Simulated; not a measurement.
# F6Rb2Th, RPBE: a self-consistent calculation at fixed positions

Program: an electronic-structure code (development build), plane waves with its own PAW datasets. The cell is strained, with displaced atoms. It was generated, and needn't be a real material.

## Input

Lengths are in Å, energies in eV and positions fractional. Keys for the starting density, mixing and convergence are left out.

```yaml
crystal:
  lattice:
    - [3.594287, 6.201713, -0.000944]
    - [-3.287347, 6.024502, -0.001462]
    - [0.000289, -0.000777, 3.804483]
  atoms:
    - { symbol: F, position: [0.2299, 0.763205, 0.514772] }
    - { symbol: F, position: [0.797076, 0.989357, 0.463556] }
    - { symbol: F, position: [0.994371, 0.229144, 0.508513] }
    - { symbol: Rb, position: [0.342262, 0.343736, 0.462873] }
    - { symbol: Rb, position: [0.630214, 0.686162, 0.45784] }
    - { symbol: F, position: [0.673386, 0.354824, 0.930366] }
    - { symbol: F, position: [0.332794, 0.010838, 0.036776] }
    - { symbol: F, position: [0.956191, 0.65866, 0.997997] }
    - { symbol: Th, position: [0.040144, 0.960883, 0.017742] }
kpoints:
  mp_grid: { grid: [3, 3, 5], shift: [0.5, 0.5, 0.5] }
magnetization:
  spin_polarized: false
scf:
  occupations: { method: fermi_dirac }
  lower_state_search: "off"
hamiltonian:
  pseudopotentials: { kind: paw }
  xc: rpbe
basis:
  ecutwfc: 420
```

## Result

- Free energy: -24676.5388 eV per cell, -2741.8376 eV per atom (its zero depends on the PAW datasets)
- Energy extrapolated to zero smearing: -24676.5388 eV per cell
- Valence electrons: 72
- k-points at the start of the run: 23
- Spin: not polarised

Electrons near each atom are the smooth valence density's integral over a sphere (radii in Å: F 0.96, Rb 1.40, Th 1.40). The spheres may overlap, only waves up to 11 Å⁻¹ are summed, and the values aren't ionic charges.

| Atom | Electrons |
|---|---|
| F 1 | 6.79 |
| F 2 | 6.72 |
| F 3 | 6.70 |
| Rb 4 | 7.49 |
| Rb 5 | 7.51 |
| F 6 | 6.68 |
| F 7 | 6.73 |
| F 8 | 6.69 |
| Th 9 | 8.44 |

Long-wave Fourier components of the smooth valence density, as its integral over the cell times exp(-iG·r), in electrons:

| h k l | d, Å | Re | Im |
|---|---|---|---|
| 1 0 0 | 6.126 | 9.05 | -0.71 |
| 1 1 0 | 6.107 | 9.97 | -2.20 |
| 0 1 0 | 5.865 | 8.40 | 2.89 |
| 0 0 1 | 3.804 | -5.45 | -2.51 |
| 2 1 0 | 3.584 | 1.88 | 4.57 |
| 1 -1 0 | 3.438 | 3.94 | -6.91 |
| 1 2 0 | 3.428 | 1.10 | -4.51 |
| 1 0 -1 | 3.232 | 3.67 | 0.35 |
| 1 0 1 | 3.232 | 0.29 | 1.38 |
| 1 1 -1 | 3.230 | -3.02 | -5.67 |
| 1 1 1 | 3.229 | -1.58 | 1.89 |
| 0 1 -1 | 3.192 | -1.19 | 4.13 |
| 0 1 1 | 3.191 | 2.77 | -2.86 |
| 2 0 0 | 3.063 | -4.15 | 2.85 |

This state isn't known to be the ground state.
